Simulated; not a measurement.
# Ni2YbSn, a composed functional: a self-consistent calculation at fixed positions

Program: an electronic-structure code (development build), plane waves with its own PAW datasets. The cell is a known structure type with other elements put in, then strained and with its atoms displaced. It was generated, and needn't be a real material.

## Input

Lengths are in Å, energies in eV and positions fractional. Keys for the starting density, mixing and convergence are left out.

```yaml
crystal:
  lattice:
    - [-0.017755, 3.237918, 2.96059]
    - [3.136877, 0.014819, 2.928015]
    - [3.26785, 3.336317, -0.116154]
  atoms:
    - { symbol: Ni, position: [0.285049, 0.266723, 0.191182] }
    - { symbol: Ni, position: [0.683734, 0.734037, 0.812371] }
    - { symbol: Yb, position: [0.46008, 0.436847, 0.523326] }
    - { symbol: Sn, position: [0.043827, 0.009369, 0.013084] }
kpoints:
  mp_grid: { grid: [3, 3, 3], shift: [0, 0, 0] }
magnetization:
  spin_polarized: false
scf:
  occupations: { method: methfessel_paxton, width: 0.0338 }
hamiltonian:
  pseudopotentials: { kind: paw }
  xc: { preset: r2scan0, exx: 0.239 }
basis:
  ecutwfc: 500
```

## Result

The hybrid ran on the mesh above. Its free energy and density were then corrected to a 5×5×5 mesh, by adding the change that an r2SCAN run showed between the two meshes.

- Free energy: -31523.2213 eV per cell, -7880.8053 eV per atom (its zero depends on the PAW datasets)
- Valence electrons: 74
- k-points at the start of the run: 14
- Spin: not polarised

Electrons near each atom are the smooth valence density's integral over a sphere (radii in Å: Ni 1.38, Yb 1.40, Sn 1.40). The spheres may overlap, only waves up to 11 Å⁻¹ are summed, and the values aren't ionic charges.

| Atom | Electrons |
|---|---|
| Ni 1 | 17.88 |
| Ni 2 | 17.89 |
| Yb 3 | 22.51 |
| Sn 4 | 12.62 |

Long-wave Fourier components of the smooth valence density, as its integral over the cell times exp(-iG·r), in electrons:

| h k l | d, Å | Re | Im |
|---|---|---|---|
| 0 0 1 | 3.779 | 2.53 | 1.82 |
| 1 0 0 | 3.631 | -17.9 | -8.06 |
| 1 1 1 | 3.592 | -6.17 | -12.5 |
| 0 1 0 | 3.577 | -10.4 | -7.60 |
| 1 0 1 | 3.277 | -2.91 | -3.79 |
| 0 1 1 | 3.207 | -2.03 | 3.42 |
| 1 1 0 | 2.999 | -4.07 | 4.86 |
| 1 1 2 | 2.332 | 40.7 | 3.44 |
| 1 -1 0 | 2.254 | 41.7 | -0.94 |
| 1 0 -1 | 2.244 | 35.8 | 5.97 |
| 0 1 -1 | 2.241 | 37.8 | 7.20 |
| 2 1 1 | 2.185 | 34.8 | 9.15 |
| 1 2 1 | 2.141 | 35.0 | 9.25 |
| 1 0 2 | 1.998 | -16.2 | -2.40 |

This state isn't known to be the ground state.
